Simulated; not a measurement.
# Ta2O5, r2SCAN: a self-consistent calculation at fixed positions

Program: an electronic-structure code (development build), plane waves with its own PAW datasets. The cell is strained, with displaced atoms. It was generated, and needn't be a real material.

## Input

Lengths are in Å, energies in eV and positions fractional. Keys for the starting density, mixing and convergence are left out.

```yaml
crystal:
  lattice:
    - [2.68207624, 2.47002894, -0.01083909]
    - [2.6657441, -2.4518683, 0.04163125]
    - [1.83835455, 0.06844369, -5.62785422]
  atoms:
    - { symbol: Ta, position: [0.20756689, 0.21578425, 0.72695417] }
    - { symbol: Ta, position: [0.78321774, 0.77121011, 0.27398315] }
    - { symbol: O, position: [0.37598349, 0.02876568, 0.06072333] }
    - { symbol: O, position: [0.96261577, 0.64028823, 0.93610947] }
    - { symbol: O, position: [0.77159739, 0.39953877, 0.67454125] }
    - { symbol: O, position: [0.58217525, 0.23038095, 0.31985808] }
    - { symbol: O, position: [0.20182324, 0.80098637, 0.50319604] }
kpoints:
  mp_grid: { grid: [5, 5, 3], shift: [0.0, 0.5, 0.0] }
magnetization:
  spin_polarized: false
scf:
  occupations: { method: cold, width: 0.0434 }
  lower_state_search: "off"
hamiltonian:
  pseudopotentials: { kind: paw }
  xc: r2scan
basis:
  ecutwfc: 500
```

## Result

- Free energy: -22733.5317 eV per cell, -3247.6474 eV per atom (its zero depends on the PAW datasets)
- Energy extrapolated to zero smearing: -22733.5317 eV per cell
- Valence electrons: 56
- k-points at the start of the run: 38
- Spin: not polarised

Electrons near each atom are the smooth valence density's integral over a sphere (radii in Å: Ta 1.40, O 0.95). The spheres may overlap, only waves up to 11 Å⁻¹ are summed, and the values aren't ionic charges.

| Atom | Electrons |
|---|---|
| Ta 1 | 11.58 |
| Ta 2 | 11.43 |
| O 3 | 5.68 |
| O 4 | 5.72 |
| O 5 | 5.95 |
| O 6 | 5.90 |
| O 7 | 5.78 |

Long-wave Fourier components of the smooth valence density, as its integral over the cell times exp(-iG·r), in electrons:

| h k l | d, Å | Re | Im |
|---|---|---|---|
| 0 0 1 | 5.637 | -3.02 | 0.14 |
| 0 1 0 | 3.539 | 2.48 | -0.08 |
| 1 0 0 | 3.538 | 2.64 | 0.37 |
| 1 0 1 | 3.361 | 10.7 | 7.13 |
| 0 1 1 | 3.304 | 11.2 | -4.95 |
| 0 0 2 | 2.819 | -6.10 | -0.18 |
| 0 1 -1 | 2.763 | -7.01 | 6.98 |
| 1 0 -1 | 2.730 | -7.16 | -7.70 |
| 1 1 1 | 2.643 | -1.33 | 0.99 |
| 1 1 0 | 2.546 | -8.49 | -0.43 |
| 1 0 2 | 2.499 | -2.67 | -7.42 |
| 1 -1 0 | 2.461 | -2.17 | -15.0 |
| 0 1 2 | 2.452 | -2.24 | 7.55 |
| 1 -1 1 | 2.273 | -0.29 | -1.45 |

This state isn't known to be the ground state.
